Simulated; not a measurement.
# I4C4H4Ru4Ge4Ce2, a composed functional: a self-consistent calculation at fixed positions

Program: an electronic-structure code (development build), plane waves with its own PAW datasets. The cell is a stack of two films. It was generated, and needn't be a real material.

## Input

Lengths are in Å, energies in eV and positions fractional. Keys for the starting density, mixing and convergence are left out.

```yaml
crystal:
  lattice:
    - [4.137566, 0.085542, 0.112312]
    - [1.766471, 6.694039, 0.025035]
    - [0.426564, -0.049087, 15.891383]
  atoms:
    - { symbol: I, position: [0.323318, 0.510206, 0.136916] }
    - { symbol: I, position: [0.863287, 0.69361, 0.395424] }
    - { symbol: I, position: [0.480003, 0.014415, 0.202689] }
    - { symbol: I, position: [0.04148, 0.18335, 0.463195] }
    - { symbol: C, position: [0.272964, 0.222427, 0.114192] }
    - { symbol: C, position: [0.80677, 0.388364, 0.367187] }
    - { symbol: H, position: [0.361558, 0.193015, 0.046758] }
    - { symbol: H, position: [0.9335, 0.341231, 0.301865] }
    - { symbol: H, position: [0.034675, 0.22917, 0.110244] }
    - { symbol: H, position: [0.588649, 0.401322, 0.363329] }
    - { symbol: Ru, position: [0.743175, 0.791242, 0.556863] }
    - { symbol: Ru, position: [0.617414, 0.039688, 0.780914] }
    - { symbol: Ru, position: [0.196645, 0.923333, 0.667084] }
    - { symbol: Ru, position: [0.042557, 0.167458, 0.884697] }
    - { symbol: C, position: [0.472438, 0.350624, 0.610341] }
    - { symbol: C, position: [0.314006, 0.606142, 0.836609] }
    - { symbol: Ge, position: [0.570802, 0.096025, 0.645111] }
    - { symbol: Ge, position: [0.474235, 0.343682, 0.86174] }
    - { symbol: Ge, position: [0.334661, 0.619112, 0.584392] }
    - { symbol: Ge, position: [0.222482, 0.856975, 0.801676] }
    - { symbol: Ce, position: [0.902123, 0.473655, 0.724082] }
    - { symbol: Ce, position: [0.763629, 0.711287, 0.944118] }
kpoints:
  mp_grid: { grid: [5, 3, 2], shift: [0.0, 0.0, 0.0] }
magnetization:
  spin_polarized: false
scf:
  occupations: { method: gaussian, width: 0.0828 }
  lower_state_search: "off"
hamiltonian:
  pseudopotentials: { kind: paw }
  xc: { exchange: slater, correlation: pbe }
basis:
  ecutwfc: 420
```

## Result

- Free energy: -82403.6022 eV per cell, -3745.6183 eV per atom (its zero depends on the PAW datasets)
- Energy extrapolated to zero smearing: -82403.5615 eV per cell
- Valence electrons: 232
- k-points at the start of the run: 16
- Spin: not polarised

Electrons near each atom are the smooth valence density's integral over a sphere (radii in Å: I 1.40, C 1.06, H 0.66, Ru 1.40, Ge 1.40, Ce 1.40). The spheres may overlap, only waves up to 11 Å⁻¹ are summed, and the values aren't ionic charges.

| Atom | Electrons |
|---|---|
| I 1 | 15.10 |
| I 2 | 15.06 |
| I 3 | 15.14 |
| I 4 | 15.02 |
| C 5 | 4.33 |
| C 6 | 4.24 |
| H 7 | 0.80 |
| H 8 | 0.77 |
| H 9 | 1.00 |
| H 10 | 1.15 |
| Ru 11 | 15.21 |
| Ru 12 | 15.53 |
| Ru 13 | 15.58 |
| Ru 14 | 15.13 |
| C 15 | 3.81 |
| C 16 | 3.99 |
| Ge 17 | 14.23 |
| Ge 18 | 13.80 |
| Ge 19 | 13.66 |
| Ge 20 | 14.25 |
| Ce 21 | 9.20 |
| Ce 22 | 9.20 |

Long-wave Fourier components of the smooth valence density, as its integral over the cell times exp(-iG·r), in electrons:

| h k l | d, Å | Re | Im |
|---|---|---|---|
| 0 0 1 | 15.874 | -19.4 | 57.1 |
| 0 0 2 | 7.937 | -17.8 | -4.41 |
| 0 1 0 | 6.656 | 20.7 | 3.34 |
| 0 1 -1 | 6.155 | -4.82 | -43.5 |
| 0 1 1 | 6.122 | -7.94 | 3.35 |
| 0 0 3 | 5.291 | -36.6 | 4.40 |
| 0 1 -2 | 5.119 | -36.6 | 10.7 |
| 0 1 2 | 5.081 | -10.7 | 1.86 |
| 0 1 -3 | 4.157 | 1.63 | 10.2 |
| 0 1 3 | 4.127 | -7.17 | 19.7 |
| 1 0 0 | 3.974 | -13.5 | -11.5 |
| 0 0 4 | 3.968 | -45.5 | 9.53 |
| 1 1 0 | 3.920 | -11.9 | 7.07 |
| 1 0 1 | 3.905 | -9.44 | -23.1 |

This state isn't known to be the ground state.
